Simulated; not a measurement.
# Nb2N2, a composed functional: a self-consistent calculation at fixed positions

Program: an electronic-structure code (development build), plane waves with its own PAW datasets. The cell is strained, with displaced atoms. It was generated, and needn't be a real material.

## Input

Lengths are in Å, energies in eV and positions fractional. Keys for the starting density, mixing and convergence are left out.

```yaml
crystal:
  lattice:
    - [-2.204847, -0.002376, 2.188056]
    - [2.191077, -0.002633, 2.174286]
    - [-0.000257, 4.365673, -0.005009]
  atoms:
    - { symbol: Nb, position: [0.003673, 0.99577, 0.521949], spin: 1.0 }
    - { symbol: Nb, position: [0.44839, 0.52253, 0.008017], spin: 1.0 }
    - { symbol: "N", position: [0.005175, 0.996657, 0.998539] }
    - { symbol: "N", position: [0.505412, 0.498207, 0.512461] }
kpoints:
  mp_grid: { grid: [4, 4, 3], shift: [0, 0, 0] }
magnetization:
  spin_polarized: true
scf:
  occupations: { method: fermi_dirac }
hamiltonian:
  pseudopotentials: { kind: paw }
  xc: { exchange: pbesol, correlation: pbesol, exx: { coeff: 0.165 } }
basis:
  ecutwfc: 420
```

## Result

The hybrid ran on the mesh above. Its free energy and density were then corrected to a 6×6×4 mesh, by adding the change that a PBEsol run showed between the two meshes.

- Free energy: -9777.7014 eV per cell, -2444.4253 eV per atom (its zero depends on the PAW datasets)
- Valence electrons: 36
- k-points at the start of the run: 26
- Spin: collinear
- Total spin moment of the cell: about 0.1 μB

Electrons near each atom are the smooth valence density's integral over a sphere (radii in Å: Nb 1.40, N 1.02). The spheres may overlap, only waves up to 11 Å⁻¹ are summed, and the values aren't ionic charges. The spin moments are the program's own, from other spheres that don't overlap.

| Atom | Electrons | Spin moment, μB |
|---|---|---|
| Nb 1 | 11.83 | 0.02 |
| Nb 2 | 11.89 | 0.01 |
| N 3 | 5.16 | 0.00 |
| N 4 | 5.11 | 0.01 |

Long-wave Fourier components of the smooth valence density, as its integral over the cell times exp(-iG·r), in electrons:

| h k l | d, Å | Re | Im |
|---|---|---|---|
| 0 0 1 | 4.366 | 0.10 | 1.18 |
| 1 0 0 | 3.106 | 0.37 | -2.45 |
| 0 1 0 | 3.087 | 0.06 | 1.23 |
| 1 0 -1 | 2.533 | -4.72 | -2.67 |
| 1 0 1 | 2.529 | -4.85 | -1.02 |
| 0 1 -1 | 2.522 | -5.00 | -0.10 |
| 0 1 1 | 2.518 | -4.94 | 1.56 |
| 1 -1 0 | 2.198 | 13.1 | 1.51 |
| 0 0 2 | 2.183 | 13.2 | -1.94 |
| 1 1 0 | 2.181 | 13.4 | 0.72 |
| 1 -1 1 | 1.963 | -0.23 | 2.28 |
| 1 -1 -1 | 1.963 | -0.43 | 1.23 |
| 1 1 -1 | 1.953 | -0.04 | 0.15 |
| 1 1 1 | 1.949 | 0.02 | 1.15 |

This state isn't known to be the ground state.
